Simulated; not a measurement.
# EuS2Rb, PBE: a self-consistent calculation at fixed positions

Program: an electronic-structure code (development build), plane waves with its own PAW datasets. The cell is strained, with displaced atoms. It was generated, and needn't be a real material.

## Input

Lengths are in Å, energies in eV and positions fractional. Keys for the starting density, mixing and convergence are left out.

```yaml
crystal:
  lattice:
    - [2.09387, 3.763958, -0.018515]
    - [-2.110291, 3.773439, 0.053043]
    - [-2.237146, 1.297833, 7.853224]
  atoms:
    - { symbol: Eu, position: [0.537667, 0.990947, 0.477937] }
    - { symbol: S, position: [0.178449, 0.566121, 0.684545] }
    - { symbol: S, position: [0.800443, 0.451931, 0.318335] }
    - { symbol: Rb, position: [0.027391, 0.01309, 0.994849] }
kpoints:
  mp_grid: { grid: [5, 5, 3], shift: [0.0, 0.5, 0.0] }
magnetization:
  spin_polarized: true
scf:
  occupations: { method: cold, width: 0.1109 }
hamiltonian:
  pseudopotentials: { kind: paw }
  xc: pbe
basis:
  ecutwfc: 420
```

## Result

- Free energy: -13844.0094 eV per cell, -3461.0023 eV per atom (its zero depends on the PAW datasets)
- Energy extrapolated to zero smearing: -13844.0103 eV per cell
- Valence electrons: 38
- k-points at the start of the run: 38
- Spin: collinear
- Total spin moment of the cell: about 6.0 μB

Electrons near each atom are the smooth valence density's integral over a sphere (radii in Å: Eu 1.40, S 1.32, Rb 1.40). The spheres may overlap, only waves up to 11 Å⁻¹ are summed, and the values aren't ionic charges. The spin moments are the program's own, from other spheres that don't overlap.

| Atom | Electrons | Spin moment, μB |
|---|---|---|
| Eu 1 | 14.74 | 6.28 |
| S 2 | 5.28 | -0.20 |
| S 3 | 5.36 | -0.15 |
| Rb 4 | 7.46 | -0.01 |

Long-wave Fourier components of the smooth valence density, as its integral over the cell times exp(-iG·r), in electrons:

| h k l | d, Å | Re | Im |
|---|---|---|---|
| 0 0 1 | 7.808 | -11.8 | -1.78 |
| 0 0 2 | 3.904 | 11.5 | 3.65 |
| 1 1 0 | 3.715 | -6.22 | 0.67 |
| 0 1 1 | 3.652 | -5.33 | -2.44 |
| 1 0 0 | 3.606 | -3.03 | 1.94 |
| 1 1 1 | 3.597 | 9.70 | -1.59 |
| 1 0 -1 | 3.522 | 8.26 | -5.56 |
| 0 1 0 | 3.474 | 9.44 | 0.58 |
| 0 1 2 | 3.163 | 19.2 | 2.82 |
| 1 1 -1 | 3.156 | 19.3 | -4.30 |
| 1 0 1 | 3.071 | 17.9 | -1.34 |
| 1 1 2 | 2.950 | -1.51 | -1.71 |
| 1 0 -2 | 2.922 | -2.07 | 3.91 |
| 0 1 -1 | 2.846 | -1.93 | 0.13 |

This state isn't known to be the ground state.
